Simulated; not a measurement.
# F4Se4Hg6, a composed functional: a self-consistent calculation at fixed positions

Program: an electronic-structure code (development build), plane waves with its own PAW datasets. The cell is a known structure type with other elements put in, then strained and with its atoms displaced. It was generated, and needn't be a real material.

## Input

Lengths are in Å, energies in eV and positions fractional. Keys for the starting density, mixing and convergence are left out.

```yaml
crystal:
  lattice:
    - [-4.266974, 4.205817, 4.161527]
    - [4.445417, -4.278636, 4.412789]
    - [4.135203, 4.146865, -4.234346]
  atoms:
    - { symbol: F, position: [0.069974, 0.080543, 0.071531] }
    - { symbol: F, position: [0.501246, 0.99246, 0.419989] }
    - { symbol: F, position: [0.427814, 0.506044, 0.994626] }
    - { symbol: F, position: [0.001078, 0.421525, 0.498284] }
    - { symbol: Se, position: [0.571363, 0.570807, 0.576299] }
    - { symbol: Se, position: [0.502271, 0.999317, 0.915946] }
    - { symbol: Se, position: [0.924271, 0.4956, 0.99619] }
    - { symbol: Se, position: [0.006054, 0.918056, 0.500474] }
    - { symbol: Hg, position: [0.245509, 0.576146, 0.31894] }
    - { symbol: Hg, position: [0.74562, 0.923827, 0.165124] }
    - { symbol: Hg, position: [0.335697, 0.256662, 0.577799] }
    - { symbol: Hg, position: [0.17467, 0.745594, 0.91082] }
    - { symbol: Hg, position: [0.582594, 0.333647, 0.252803] }
    - { symbol: Hg, position: [0.922968, 0.178071, 0.750598] }
kpoints:
  mp_grid: { grid: [3, 3, 3], shift: [0.0, 0.5, 0.0] }
magnetization:
  spin_polarized: false
scf:
  occupations: { method: fermi_dirac, width: 0.0871 }
  lower_state_search: "off"
hamiltonian:
  pseudopotentials: { kind: paw }
  xc: { exchange: rpw86, correlation: pbe }
basis:
  ecutwfc: 420
```

## Result

- Free energy: -108638.6205 eV per cell, -7759.9015 eV per atom (its zero depends on the PAW datasets)
- Energy extrapolated to zero smearing: -108638.6205 eV per cell
- Valence electrons: 212
- k-points at the start of the run: 14
- Spin: not polarised

Electrons near each atom are the smooth valence density's integral over a sphere (radii in Å: F 0.96, Se 1.40, Hg 1.40). The spheres may overlap, only waves up to 11 Å⁻¹ are summed, and the values aren't ionic charges.

| Atom | Electrons |
|---|---|
| F 1 | 6.61 |
| F 2 | 6.60 |
| F 3 | 6.60 |
| F 4 | 6.61 |
| Se 5 | 15.14 |
| Se 6 | 15.09 |
| Se 7 | 15.15 |
| Se 8 | 14.99 |
| Hg 9 | 18.59 |
| Hg 10 | 18.55 |
| Hg 11 | 18.54 |
| Hg 12 | 18.51 |
| Hg 13 | 18.50 |
| Hg 14 | 18.50 |

Long-wave Fourier components of the smooth valence density, as its integral over the cell times exp(-iG·r), in electrons:

| h k l | d, Å | Re | Im |
|---|---|---|---|
| 0 1 0 | 6.189 | -2.82 | -7.83 |
| 1 -1 0 | 6.074 | -2.37 | 8.92 |
| 0 1 -1 | 6.029 | 0.91 | 7.06 |
| 1 0 -1 | 5.939 | -0.15 | -5.79 |
| 1 0 0 | 5.931 | -0.81 | -7.19 |
| 0 0 1 | 5.891 | 0.51 | -5.28 |
| 1 -1 -1 | 4.286 | -40.9 | 4.95 |
| 1 1 -1 | 4.284 | -40.4 | -1.62 |
| 1 -1 1 | 4.174 | -39.1 | 3.17 |
| 1 -2 0 | 3.581 | 13.9 | 24.5 |
| 0 2 -1 | 3.571 | -13.9 | 21.4 |
| 1 -2 1 | 3.516 | -11.2 | -23.9 |
| 1 1 0 | 3.493 | 16.5 | 22.9 |
| 0 1 1 | 3.485 | 15.5 | 23.0 |

This state isn't known to be the ground state.
